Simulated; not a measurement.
# Mn2Sb2S4Br2, a composed functional: a self-consistent calculation at fixed positions

Program: an electronic-structure code (development build), plane waves with its own PAW datasets. The cell is strained, with displaced atoms. It was generated, and needn't be a real material.

## Input

Lengths are in Å, energies in eV and positions fractional. Keys for the starting density, mixing and convergence are left out.

```yaml
crystal:
  lattice:
    - [-0.005145, 3.874007, 0.029293]
    - [6.378313, -1.945466, -0.043558]
    - [0.21211, -0.073122, -9.590159]
  atoms:
    - { symbol: Mn, position: [0.012736, 0.001552, 0.479983] }
    - { symbol: Sb, position: [0.29085, 0.601363, 0.803302] }
    - { symbol: Sb, position: [0.701298, 0.424228, 0.196206] }
    - { symbol: S, position: [0.943265, 0.830426, 0.759796] }
    - { symbol: S, position: [0.054632, 0.178837, 0.252718] }
    - { symbol: Br, position: [0.351743, 0.708906, 0.408739] }
    - { symbol: Br, position: [0.601322, 0.265784, 0.550247] }
    - { symbol: S, position: [0.4044, 0.699337, 0.081236] }
    - { symbol: S, position: [0.622646, 0.265494, 0.949143] }
    - { symbol: Mn, position: [0.965651, 0.986682, 0.989629] }
kpoints:
  mp_grid: { grid: [5, 3, 2], shift: [0.0, 0.0, 0.0] }
magnetization:
  spin_polarized: false
scf:
  occupations: { method: fermi_dirac, width: 0.035 }
  lower_state_search: "off"
hamiltonian:
  pseudopotentials: { kind: paw }
  xc: { exchange: { rpbe: 0.53, pbe: 0.47 }, correlation: vwn5 }
basis:
  ecutwfc: 420
```

## Result

- Free energy: -30287.7741 eV per cell, -3028.7774 eV per atom (its zero depends on the PAW datasets)
- Energy extrapolated to zero smearing: -30287.7283 eV per cell
- Valence electrons: 98
- k-points at the start of the run: 16
- Spin: not polarised

Electrons near each atom are the smooth valence density's integral over a sphere (radii in Å: Mn 1.40, Sb 1.40, S 1.32, Br 1.40). The spheres may overlap, only waves up to 11 Å⁻¹ are summed, and the values aren't ionic charges.

| Atom | Electrons |
|---|---|
| Mn 1 | 14.03 |
| Sb 2 | 12.99 |
| Sb 3 | 13.00 |
| S 4 | 5.47 |
| S 5 | 5.41 |
| Br 6 | 6.09 |
| Br 7 | 6.09 |
| S 8 | 5.29 |
| S 9 | 5.27 |
| Mn 10 | 14.02 |

Long-wave Fourier components of the smooth valence density, as its integral over the cell times exp(-iG·r), in electrons:

| h k l | d, Å | Re | Im |
|---|---|---|---|
| 0 0 1 | 9.588 | 8.14 | -3.35 |
| 0 1 0 | 6.373 | 5.81 | 2.14 |
| 0 1 1 | 5.374 | -19.0 | 3.77 |
| 0 1 -1 | 5.244 | 5.55 | 0.71 |
| 0 0 2 | 4.794 | 9.89 | 5.99 |
| 0 1 2 | 3.881 | 23.8 | 2.46 |
| 0 1 -2 | 3.783 | 39.6 | -8.19 |
| 1 -1 0 | 3.709 | 15.1 | 0.65 |
| 1 0 0 | 3.704 | 12.9 | 1.11 |
| 1 -1 -1 | 3.485 | 7.99 | 4.74 |
| 1 0 -1 | 3.463 | -13.2 | 3.83 |
| 1 0 1 | 3.447 | 9.59 | 4.91 |
| 1 -1 1 | 3.433 | -9.29 | 0.88 |
| 0 0 3 | 3.196 | -15.1 | -3.01 |

This state isn't known to be the ground state.
